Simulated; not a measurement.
# SrAs4Rh6, r2SCAN: a self-consistent calculation at fixed positions

Program: an electronic-structure code (development build), plane waves with its own PAW datasets. The cell is strained, with displaced atoms. It was generated, and needn't be a real material.

## Input

Lengths are in Å, energies in eV and positions fractional. Keys for the starting density, mixing and convergence are left out.

```yaml
crystal:
  lattice:
    - [7.211598, -0.032526, -0.003823]
    - [-3.633968, 6.264482, -0.006811]
    - [-0.002026, -0.005338, 3.845903]
  atoms:
    - { symbol: Sr, position: [0.002055, 0.993384, 0.002778] }
    - { symbol: As, position: [0.800071, 0.177259, 0.528431] }
    - { symbol: As, position: [0.397665, 0.199388, 0.483596] }
    - { symbol: As, position: [0.794893, 0.612155, 0.456592] }
    - { symbol: Rh, position: [0.530701, 0.45492, 0.037462] }
    - { symbol: Rh, position: [0.958556, 0.472552, 0.966412] }
    - { symbol: Rh, position: [0.533618, 0.075118, 0.022358] }
    - { symbol: As, position: [0.318466, 0.663105, 0.005272] }
    - { symbol: Rh, position: [0.193356, 0.786666, 0.508182] }
    - { symbol: Rh, position: [0.600329, 0.797701, 0.509525] }
    - { symbol: Rh, position: [0.211445, 0.419884, 0.507678] }
kpoints:
  mp_grid: { grid: [3, 3, 5], shift: [0.5, 0.0, 0.5] }
magnetization:
  spin_polarized: false
scf:
  occupations: { method: fermi_dirac, width: 0.0113 }
  lower_state_search: "off"
hamiltonian:
  pseudopotentials: { kind: paw }
  xc: r2scan
basis:
  ecutwfc: 500
```

## Result

- Free energy: -61511.4015 eV per cell, -5591.9456 eV per atom (its zero depends on the PAW datasets)
- Energy extrapolated to zero smearing: -61511.3999 eV per cell
- Valence electrons: 172
- k-points at the start of the run: 23
- Spin: not polarised

Electrons near each atom are the smooth valence density's integral over a sphere (radii in Å: Sr 1.40, As 1.40, Rh 1.40). The spheres may overlap, only waves up to 11 Å⁻¹ are summed, and the values aren't ionic charges.

| Atom | Electrons |
|---|---|
| Sr 1 | 8.18 |
| As 2 | 14.43 |
| As 3 | 14.50 |
| As 4 | 14.51 |
| Rh 5 | 16.55 |
| Rh 6 | 16.53 |
| Rh 7 | 16.46 |
| As 8 | 14.85 |
| Rh 9 | 16.53 |
| Rh 10 | 16.54 |
| Rh 11 | 16.54 |

Long-wave Fourier components of the smooth valence density, as its integral over the cell times exp(-iG·r), in electrons:

| h k l | d, Å | Re | Im |
|---|---|---|---|
| 1 -1 0 | 6.271 | -19.4 | 3.48 |
| 0 1 0 | 6.248 | -20.3 | 3.90 |
| 1 0 0 | 6.222 | -18.7 | -4.67 |
| 0 0 1 | 3.846 | -17.2 | -2.79 |
| 1 -2 0 | 3.621 | -3.67 | -0.53 |
| 2 -1 0 | 3.606 | -8.10 | 8.18 |
| 1 1 0 | 3.593 | -5.20 | 10.2 |
| 0 1 -1 | 3.279 | -8.96 | -6.25 |
| 1 -1 1 | 3.279 | -17.4 | -10.3 |
| 1 -1 -1 | 3.278 | -3.40 | 1.97 |
| 1 0 -1 | 3.275 | -6.64 | -7.59 |
| 0 1 1 | 3.271 | -7.43 | -3.48 |
| 1 0 1 | 3.268 | -4.84 | 6.58 |
| 2 -2 0 | 3.135 | -0.89 | -13.3 |

This state isn't known to be the ground state.
